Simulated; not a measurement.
# Mg2Ti2O6, PBE +U: a self-consistent calculation at fixed positions

Program: an electronic-structure code (development build), plane waves with its own PAW datasets. The cell matches entry 9010587 of the Crystallography Open Database, at 0.963 times its volume per atom.

## Input

Lengths are in Å, energies in eV and positions fractional. Keys for the starting density, mixing and convergence are left out.

```yaml
crystal:
  lattice:
    - [2.49666022, 1.44144394, 4.57638258]
    - [-2.49666022, 1.44144394, 4.57638258]
    - [0.0, -2.88289776, 4.57638258]
  atoms:
    - { symbol: Mg, position: [0.35986, 0.35986, 0.35986] }
    - { symbol: Mg, position: [0.64014, 0.64014, 0.64014] }
    - { symbol: Ti, position: [0.1459, 0.1459, 0.1459] }
    - { symbol: Ti, position: [0.8541, 0.8541, 0.8541] }
    - { symbol: O, position: [0.5649, 0.94801, 0.22434] }
    - { symbol: O, position: [0.22434, 0.5649, 0.94801] }
    - { symbol: O, position: [0.94801, 0.22434, 0.5649] }
    - { symbol: O, position: [0.4351, 0.05199, 0.77566] }
    - { symbol: O, position: [0.77566, 0.4351, 0.05199] }
    - { symbol: O, position: [0.05199, 0.77566, 0.4351] }
kpoints:
  mp_grid: { grid: [5, 5, 5], shift: [0.5, 0.5, 0.5] }
magnetization:
  spin_polarized: true
scf:
  occupations: { method: methfessel_paxton, width: 0.0356 }
hamiltonian:
  pseudopotentials: { kind: paw }
  xc: pbe
  hubbard:
    projectors: all-electron-ortho-atomic
    sites: [{ species: Ti, l: d, u_eff: 2.56 }]
basis:
  ecutwfc: 420
```

## Result

- Free energy: -12261.4858 eV per cell, -1226.1486 eV per atom (its zero depends on the PAW datasets)
- Energy extrapolated to zero smearing: -12261.4858 eV per cell
- Valence electrons: 80
- k-points at the start of the run: 23
- Spin: collinear, with every site's spin moment under 0.01 μB

Electrons near each atom are the smooth valence density's integral over a sphere (radii in Å: Mg 1.40, Ti 1.40, O 0.95). The spheres may overlap, only waves up to 11 Å⁻¹ are summed, and the values aren't ionic charges.

| Atom | Electrons |
|---|---|
| Mg 1 | 9.74 |
| Mg 2 | 9.74 |
| Ti 3 | 12.34 |
| Ti 4 | 12.34 |
| O 5 | 5.82 |
| O 6 | 5.82 |
| O 7 | 5.82 |
| O 8 | 5.82 |
| O 9 | 5.82 |
| O 10 | 5.82 |

Long-wave Fourier components of the smooth valence density, as its integral over the cell times exp(-iG·r), in electrons:

| h k l | d, Å | Re | Im |
|---|---|---|---|
| 1 1 1 | 4.576 | -5.06 | 0.00 |
| 0 0 1 | 4.125 | 2.43 | 0.00 |
| 0 1 0 | 4.125 | 2.43 | 0.00 |
| 1 0 0 | 4.125 | 2.43 | 0.00 |
| 1 1 0 | 3.659 | -9.98 | 0.00 |
| 0 1 1 | 3.659 | -9.98 | 0.00 |
| 1 0 1 | 3.659 | -9.98 | 0.00 |
| 1 1 2 | 2.688 | -21.8 | 0.00 |
| 1 2 1 | 2.688 | -21.8 | 0.00 |
| 2 1 1 | 2.688 | -21.8 | 0.00 |
| 0 1 -1 | 2.497 | 13.8 | 0.00 |
| 1 0 -1 | 2.497 | 13.8 | 0.00 |
| 1 -1 0 | 2.497 | 13.8 | 0.00 |
| 2 2 1 | 2.318 | 1.32 | 0.00 |

This state isn't known to be the ground state.
